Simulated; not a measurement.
# HfNi2Sn, PBE: a self-consistent calculation at fixed positions

Program: an electronic-structure code (development build), plane waves with its own PAW datasets. The cell is strained, with displaced atoms. It was generated, and needn't be a real material.

## Input

Lengths are in Å, energies in eV and positions fractional. Keys for the starting density, mixing and convergence are left out.

```yaml
crystal:
  lattice:
    - [-0.019598, 3.16674, 3.073997]
    - [3.108704, -0.017278, 3.071677]
    - [3.092137, 3.147853, -0.000711]
  atoms:
    - { symbol: Hf, position: [0.443529, 0.493254, 0.537142] }
    - { symbol: Ni, position: [0.266231, 0.197659, 0.306091] }
    - { symbol: Ni, position: [0.745039, 0.692435, 0.774589] }
    - { symbol: Sn, position: [0.96987, 0.033827, 0.025383] }
kpoints:
  mp_grid: { grid: [5, 5, 5], shift: [0.0, 0.5, 0.5] }
magnetization:
  spin_polarized: false
scf:
  occupations: { method: fermi_dirac }
  lower_state_search: "off"
hamiltonian:
  pseudopotentials: { kind: paw }
  xc: pbe
basis:
  ecutwfc: 420
```

## Result

- Free energy: -33426.3291 eV per cell, -8356.5823 eV per atom (its zero depends on the PAW datasets)
- Energy extrapolated to zero smearing: -33426.2909 eV per cell
- Valence electrons: 76
- k-points at the start of the run: 63
- Spin: not polarised

Electrons near each atom are the smooth valence density's integral over a sphere (radii in Å: Hf 1.40, Ni 1.38, Sn 1.40). The spheres may overlap, only waves up to 11 Å⁻¹ are summed, and the values aren't ionic charges.

| Atom | Electrons |
|---|---|
| Hf 1 | 24.17 |
| Ni 2 | 17.95 |
| Ni 3 | 17.96 |
| Sn 4 | 12.62 |

Long-wave Fourier components of the smooth valence density, as the integral over the cell of the density times exp(-iG·r), in electrons:

| h k l | d, Å | Re | Im |
|---|---|---|---|
| 1 0 0 | 3.613 | -10.9 | -4.91 |
| 0 1 0 | 3.610 | -10.6 | -2.97 |
| 0 0 1 | 3.585 | -12.3 | 3.71 |
| 1 1 1 | 3.583 | -4.48 | -4.56 |
| 1 0 1 | 3.166 | -0.07 | 10.4 |
| 0 1 1 | 3.110 | -2.18 | -9.03 |
| 1 1 0 | 3.073 | -1.64 | -1.77 |
| 1 -1 0 | 2.232 | 39.6 | -1.99 |
| 1 1 2 | 2.206 | 40.3 | -7.18 |
| 2 1 1 | 2.206 | 39.5 | 7.14 |
| 0 1 -1 | 2.204 | 37.4 | 16.1 |
| 1 0 -1 | 2.187 | 38.5 | 14.3 |
| 1 2 1 | 2.185 | 38.6 | 9.11 |
| 2 0 1 | 1.907 | -1.03 | -5.67 |

This state isn't known to be the ground state. Spin polarisation was switched off, and a magnetic state may lie much lower.
